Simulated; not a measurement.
# TiTe2, r2SCAN with spin-orbit coupling: a self-consistent calculation at fixed positions

Program: an electronic-structure code (development build), plane waves with its own PAW datasets. The cell is strained, with displaced atoms. It was generated, and needn't be a real material.

## Input

Lengths are in Å, energies in eV and positions fractional. Keys for the starting density, mixing and convergence are left out.

```yaml
crystal:
  lattice:
    - [3.812085, -0.012363, 0.002404]
    - [-1.916749, 3.291642, 0.001023]
    - [0.004167, 0.004453, 6.635245]
  atoms:
    - { symbol: Ti, position: [0.004421, 0.007763, 0.020437], spin: 1, spin_axis: [-0.53962, 0.70613, 0.45846] }
    - { symbol: Te, position: [0.350444, 0.677103, 0.252187] }
    - { symbol: Te, position: [0.639676, 0.309396, 0.764972] }
kpoints:
  mp_grid: { grid: [6, 6, 3], shift: [0.0, 0.5, 0.0] }
magnetization:
  noncollinear: true
  spin_orbit: true
scf:
  occupations: { method: fermi_dirac }
hamiltonian:
  pseudopotentials: { kind: paw_fr }
  xc: r2scan
basis:
  ecutwfc: 500
```

## Result

- Free energy: -16472.8484 eV per cell, -5490.9495 eV per atom (its zero depends on the PAW datasets)
- Energy extrapolated to zero smearing: -16472.8287 eV per cell
- Valence electrons: 44
- k-points at the start of the run: 108
- Spin: spinor wavefunctions, with every site's spin moment under 0.01 μB

Electrons near each atom are the smooth valence density's integral over a sphere (radii in Å: Ti 1.40, Te 1.40). The spheres may overlap, only waves up to 11 Å⁻¹ are summed, and the values aren't ionic charges.

| Atom | Electrons |
|---|---|
| Ti 1 | 10.89 |
| Te 2 | 14.26 |
| Te 3 | 14.18 |

Long-wave Fourier components of the smooth valence density, as its integral over the cell times exp(-iG·r), in electrons:

| h k l | d, Å | Re | Im |
|---|---|---|---|
| 0 0 1 | 6.635 | 11.6 | -1.40 |
| 0 0 2 | 3.318 | -12.7 | 0.21 |
| 1 -1 0 | 3.307 | -1.86 | 0.28 |
| 1 0 0 | 3.288 | -4.72 | -0.61 |
| 0 1 0 | 3.285 | -0.44 | -0.73 |
| 1 -1 1 | 2.960 | 23.1 | -1.80 |
| 1 -1 -1 | 2.959 | -9.65 | 0.36 |
| 1 0 1 | 2.948 | -8.05 | -0.77 |
| 0 1 1 | 2.946 | 23.6 | -1.44 |
| 1 0 -1 | 2.944 | 21.1 | 1.89 |
| 0 1 -1 | 2.943 | -10.0 | -1.10 |
| 1 -1 2 | 2.342 | 13.5 | -2.31 |
| 1 -1 -2 | 2.341 | 11.3 | 2.13 |
| 1 0 2 | 2.337 | 13.4 | -2.22 |

This state isn't known to be the ground state.
